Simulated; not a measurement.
# Pb4, r2SCAN: a self-consistent calculation at fixed positions

Program: an electronic-structure code (development build), plane waves with its own PAW datasets. The cell is a known structure type with other elements put in, then strained and with its atoms displaced. It was generated, and needn't be a real material.

## Input

Lengths are in Å, energies in eV and positions fractional. Keys for the starting density, mixing and convergence are left out.

```yaml
crystal:
  lattice:
    - [1.87846, 3.204222, -0.031266]
    - [-1.728435, 3.117605, -0.039878]
    - [0.02789, -0.133015, 11.52482]
  atoms:
    - { symbol: Pb, position: [0.039488, 0.024142, 0.98789] }
    - { symbol: Pb, position: [0.055095, 0.939569, 0.509426] }
    - { symbol: Pb, position: [0.407717, 0.285892, 0.765246] }
    - { symbol: Pb, position: [0.669063, 0.701702, 0.260104] }
kpoints:
  mp_grid: { grid: [6, 6, 2], shift: [0.5, 0.0, 0.0] }
magnetization:
  spin_polarized: false
scf:
  occupations: { method: fermi_dirac, width: 0.1031 }
  lower_state_search: "off"
hamiltonian:
  pseudopotentials: { kind: paw }
  xc: r2scan
basis:
  ecutwfc: 500
```

## Result

- Free energy: -47683.3189 eV per cell, -11920.8297 eV per atom (its zero depends on the PAW datasets)
- Energy extrapolated to zero smearing: -47683.2845 eV per cell
- Valence electrons: 56
- k-points at the start of the run: 36
- Spin: not polarised

Electrons near each atom are the smooth valence density's integral over a sphere (radii in Å: Pb 1.40). The spheres may overlap, only waves up to 11 Å⁻¹ are summed, and the values aren't ionic charges.

| Atom | Electrons |
|---|---|
| Pb 1 | 11.95 |
| Pb 2 | 11.93 |
| Pb 3 | 11.97 |
| Pb 4 | 11.92 |

Long-wave Fourier components of the smooth valence density, as its integral over the cell times exp(-iG·r), in electrons:

| h k l | d, Å | Re | Im |
|---|---|---|---|
| 0 0 1 | 11.523 | 0.41 | 1.76 |
| 0 0 2 | 5.761 | 0.09 | 4.03 |
| 0 0 3 | 3.841 | -0.96 | 3.94 |
| 1 0 0 | 3.196 | 4.66 | -2.08 |
| 1 1 0 | 3.158 | 6.95 | -1.11 |
| 1 0 -1 | 3.085 | -11.3 | 1.56 |
| 1 0 1 | 3.075 | 11.0 | -1.78 |
| 0 1 0 | 3.067 | 10.6 | 1.50 |
| 1 1 -1 | 3.063 | 11.9 | -5.75 |
| 1 1 1 | 3.028 | -12.8 | 1.38 |
| 0 1 -1 | 2.976 | -13.7 | -6.51 |
| 0 1 1 | 2.953 | 14.4 | -3.45 |
| 0 0 4 | 2.881 | 27.3 | -4.00 |
| 1 0 -2 | 2.803 | 22.2 | -4.99 |

This state isn't known to be the ground state.
